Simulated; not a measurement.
# CuPtO2, a composed functional: a self-consistent calculation at fixed positions

Program: an electronic-structure code (development build), plane waves with its own PAW datasets. The cell is a known structure type with other elements put in, then strained and with its atoms displaced. It was generated, and needn't be a real material.

## Input

Lengths are in Å, energies in eV and positions fractional. Keys for the starting density, mixing and convergence are left out.

```yaml
crystal:
  lattice:
    - [0.761122, -2.980639, -0.017543]
    - [0.003862, 1.578596, -2.633604]
    - [5.345325, 3.035337, 0.041696]
  atoms:
    - { symbol: Cu, position: [0.027905, 0.01361, 0.993038], spin: 1.0 }
    - { symbol: Pt, position: [0.508968, 0.495239, 0.497138] }
    - { symbol: O, position: [0.138349, 0.904245, 0.335359] }
    - { symbol: O, position: [0.87007, 0.090371, 0.679818] }
kpoints:
  mp_grid: { grid: [7, 7, 3], shift: [0, 0, 0] }
magnetization:
  spin_polarized: true
scf:
  occupations: { method: fermi_dirac, width: 0.0955 }
hamiltonian:
  pseudopotentials: { kind: paw }
  xc: { preset: r2scan0, exx: 0.199 }
basis:
  ecutwfc: 500
```

## Result

- Free energy: -20295.4469 eV per cell, -5073.8617 eV per atom (its zero depends on the PAW datasets)
- Energy extrapolated to zero smearing: -20295.4467 eV per cell
- Valence electrons: 49
- k-points at the start of the run: 74
- Spin: collinear
- Total spin moment of the cell: about 1.0 μB

Electrons near each atom are the smooth valence density's integral over a sphere (radii in Å: Cu 1.40, Pt 1.40, O 0.95). The spheres may overlap, only waves up to 11 Å⁻¹ are summed, and the values aren't ionic charges. The spin moments are the program's own, from other spheres that don't overlap.

| Atom | Electrons | Spin moment, μB |
|---|---|---|
| Cu 1 | 18.70 | 0.03 |
| Pt 2 | 17.45 | 0.51 |
| O 3 | 5.82 | 0.14 |
| O 4 | 5.80 | 0.13 |

Long-wave Fourier components of the smooth valence density, as its integral over the cell times exp(-iG·r), in electrons:

| h k l | d, Å | Re | Im |
|---|---|---|---|
| 0 0 1 | 5.870 | -3.18 | 0.75 |
| 0 0 2 | 2.935 | 20.0 | 2.11 |
| 0 1 0 | 2.644 | 10.9 | -1.34 |
| 1 0 0 | 2.639 | 9.41 | -2.00 |
| 1 -1 -1 | 2.629 | 10.7 | -0.80 |
| 1 0 -1 | 2.573 | 25.1 | -3.55 |
| 0 1 1 | 2.551 | 23.4 | -0.14 |
| 1 -1 0 | 2.536 | 23.6 | -2.02 |
| 0 1 -1 | 2.292 | 14.3 | -1.94 |
| 1 -1 -2 | 2.283 | 13.9 | -3.53 |
| 1 0 1 | 2.270 | 13.6 | -1.44 |
| 1 0 -2 | 2.149 | -1.86 | -2.93 |
| 0 1 2 | 2.120 | -1.11 | 0.02 |
| 1 -1 1 | 2.111 | -1.17 | 0.48 |

This state isn't known to be the ground state.
